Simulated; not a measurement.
# Lu2Pt2Si4, a composed functional: a self-consistent calculation at fixed positions

Program: an electronic-structure code (development build), plane waves with its own PAW datasets. The cell is a known structure type with other elements put in, then strained and with its atoms displaced. It was generated, and needn't be a real material.

## Input

Lengths are in Å, energies in eV and positions fractional. Keys for the starting density, mixing and convergence are left out.

```yaml
crystal:
  lattice:
    - [4.063901, -0.057818, 0.041073]
    - [2.144661, -7.992778, 0.110362]
    - [-0.040594, 0.045541, -4.049658]
  atoms:
    - { symbol: Lu, position: [0.112963, 0.789061, 0.752314] }
    - { symbol: Lu, position: [0.889138, 0.219505, 0.253974] }
    - { symbol: Pt, position: [0.263538, 0.374625, 0.723223] }
    - { symbol: Pt, position: [0.669405, 0.625569, 0.228673] }
    - { symbol: Si, position: [0.724243, 0.512965, 0.758533] }
    - { symbol: Si, position: [0.302575, 0.482657, 0.274006] }
    - { symbol: Si, position: [0.466846, 0.105558, 0.730432] }
    - { symbol: Si, position: [0.561039, 0.924901, 0.245394] }
kpoints:
  mp_grid: { grid: [5, 3, 5], shift: [0.0, 0.5, 0.0] }
magnetization:
  spin_polarized: false
scf:
  occupations: { method: fermi_dirac, width: 0.1482 }
  lower_state_search: "off"
hamiltonian:
  pseudopotentials: { kind: paw }
  xc: { exchange: { b88: 0.16, rpbe: 0.84 }, correlation: pbe }
basis:
  ecutwfc: 420
```

## Result

- Free energy: -57137.1657 eV per cell, -7142.1457 eV per atom (its zero depends on the PAW datasets)
- Energy extrapolated to zero smearing: -57137.0777 eV per cell
- Valence electrons: 102
- k-points at the start of the run: 38
- Spin: not polarised

Electrons near each atom are the smooth valence density's integral over a sphere (radii in Å: Lu 1.40, Pt 1.40, Si 1.40). The spheres may overlap, only waves up to 11 Å⁻¹ are summed, and the values aren't ionic charges.

| Atom | Electrons |
|---|---|
| Lu 1 | 22.88 |
| Lu 2 | 22.97 |
| Pt 3 | 17.99 |
| Pt 4 | 17.84 |
| Si 5 | 4.85 |
| Si 6 | 4.86 |
| Si 7 | 3.87 |
| Si 8 | 3.55 |

Long-wave Fourier components of the smooth valence density, as its integral over the cell times exp(-iG·r), in electrons:

| h k l | d, Å | Re | Im |
|---|---|---|---|
| 0 1 0 | 7.960 | -14.3 | -0.90 |
| 0 0 1 | 4.048 | -1.06 | -0.09 |
| 0 2 0 | 3.980 | -30.4 | 1.69 |
| 1 1 0 | 3.963 | 16.0 | -3.08 |
| 1 0 0 | 3.910 | 17.8 | -1.39 |
| 0 1 -1 | 3.641 | 18.1 | 2.85 |
| 0 1 1 | 3.577 | -17.5 | 4.45 |
| 1 2 0 | 3.270 | 5.04 | 6.15 |
| 1 -1 0 | 3.183 | 2.46 | 3.86 |
| 0 2 -1 | 2.870 | 32.7 | -3.26 |
| 1 1 -1 | 2.867 | 37.2 | 0.63 |
| 1 0 -1 | 2.832 | -39.6 | -1.30 |
| 0 2 1 | 2.807 | -32.0 | -2.30 |
| 1 1 1 | 2.797 | -35.1 | -5.58 |

This state isn't known to be the ground state.
